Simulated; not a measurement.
# ReSn7O16, r2SCAN: a self-consistent calculation at fixed positions

Program: an electronic-structure code (development build), plane waves with its own PAW datasets. The cell is a crystal's, with a point defect. It was generated, and needn't be a real material.

## Input

Lengths are in Å, energies in eV and positions fractional. Keys for the starting density, mixing and convergence are left out.

```yaml
crystal:
  lattice:
    - [4.78006928, 4.78006928, 0.0]
    - [-4.78006928, 4.78006928, 0.0]
    - [0.0, 0.0, 6.30969145]
  atoms:
    - { symbol: Re, position: [0.0, 0.0, 0.0], spin: 2.0 }
    - { symbol: Sn, position: [0.0, 0.0, 0.5] }
    - { symbol: Sn, position: [0.5, 0.5, 0.0] }
    - { symbol: Sn, position: [0.5, 0.5, 0.5] }
    - { symbol: Sn, position: [0.5, 0.0, 0.25] }
    - { symbol: Sn, position: [0.5, 0.0, 0.75] }
    - { symbol: Sn, position: [0.0, 0.5, 0.25] }
    - { symbol: Sn, position: [0.0, 0.5, 0.75] }
    - { symbol: O, position: [0.304, 0.0, 0.0] }
    - { symbol: O, position: [0.304, 0.0, 0.5] }
    - { symbol: O, position: [0.804, 0.5, 0.0] }
    - { symbol: O, position: [0.804, 0.5, 0.5] }
    - { symbol: O, position: [0.696, 0.0, 0.0] }
    - { symbol: O, position: [0.696, 0.0, 0.5] }
    - { symbol: O, position: [0.196, 0.5, 0.0] }
    - { symbol: O, position: [0.196, 0.5, 0.5] }
    - { symbol: O, position: [0.5, 0.696, 0.25] }
    - { symbol: O, position: [0.5, 0.696, 0.75] }
    - { symbol: O, position: [0.0, 0.196, 0.25] }
    - { symbol: O, position: [0.0, 0.196, 0.75] }
    - { symbol: O, position: [0.5, 0.304, 0.25] }
    - { symbol: O, position: [0.5, 0.304, 0.75] }
    - { symbol: O, position: [0.0, 0.804, 0.25] }
    - { symbol: O, position: [0.0, 0.804, 0.75] }
kpoints:
  mp_grid: { grid: [3, 3, 3], shift: [0.5, 0.5, 0.5] }
magnetization:
  spin_polarized: true
scf:
  occupations: { method: fermi_dirac, width: 0.0978 }
hamiltonian:
  pseudopotentials: { kind: paw }
  xc: r2scan
basis:
  ecutwfc: 500
total_charge: 1
```

## Result

- Free energy: -62260.8846 eV per cell, -2594.2035 eV per atom (its zero depends on the PAW datasets)
- Energy extrapolated to zero smearing: -62260.8510 eV per cell
- Valence electrons: 208
- k-points at the start of the run: 8
- Spin: collinear

Electrons near each atom are the smooth valence density's integral over a sphere (radii in Å: Re 1.40, Sn 1.40, O 0.95). The spheres may overlap, only waves up to 11 Å⁻¹ are summed, and the values aren't ionic charges. The spin moments are the program's own, from other spheres that don't overlap.

| Atom | Electrons | Spin moment, μB |
|---|---|---|
| Re 1 | 13.54 | 1.09 |
| Sn 2 | 12.64 | 0.01 |
| Sn 3 | 12.65 | 0.00 |
| Sn 4 | 12.64 | 0.00 |
| Sn 5 | 12.64 | 0.00 |
| Sn 6 | 12.64 | 0.00 |
| Sn 7 | 12.64 | 0.00 |
| Sn 8 | 12.64 | 0.00 |
| O 9 | 5.77 | -0.01 |
| O 10 | 5.80 | 0.01 |
| O 11 | 5.80 | 0.00 |
| O 12 | 5.80 | 0.00 |
| O 13 | 5.77 | -0.01 |
| O 14 | 5.80 | 0.01 |
| O 15 | 5.80 | 0.00 |
| O 16 | 5.80 | 0.00 |
| O 17 | 5.80 | 0.00 |
| O 18 | 5.80 | 0.00 |
| O 19 | 5.77 | 0.04 |
| O 20 | 5.77 | 0.04 |
| O 21 | 5.80 | 0.00 |
| O 22 | 5.80 | 0.00 |
| O 23 | 5.77 | 0.04 |
| O 24 | 5.77 | 0.04 |

Long-wave Fourier components of the smooth valence density, as its integral over the cell times exp(-iG·r), in electrons:

| h k l | d, Å | Re | Im |
|---|---|---|---|
| 0 1 0 | 6.760 | 0.59 | 0.00 |
| 1 0 0 | 6.760 | 0.65 | 0.00 |
| 0 0 1 | 6.310 | 0.64 | 0.00 |
| 1 1 0 | 4.780 | 0.52 | 0.00 |
| 1 -1 0 | 4.780 | 0.52 | 0.00 |
| 0 1 1 | 4.613 | 0.35 | 0.00 |
| 0 1 -1 | 4.613 | 0.35 | 0.00 |
| 1 0 1 | 4.613 | 0.55 | 0.00 |
| 1 0 -1 | 4.613 | 0.55 | 0.00 |
| 1 1 1 | 3.810 | 0.33 | 0.00 |
| 1 1 -1 | 3.810 | 0.33 | 0.00 |
| 1 -1 1 | 3.810 | 0.33 | 0.00 |
| 1 -1 -1 | 3.810 | 0.33 | 0.00 |
| 0 2 0 | 3.380 | 78.5 | 0.00 |

This state isn't known to be the ground state.
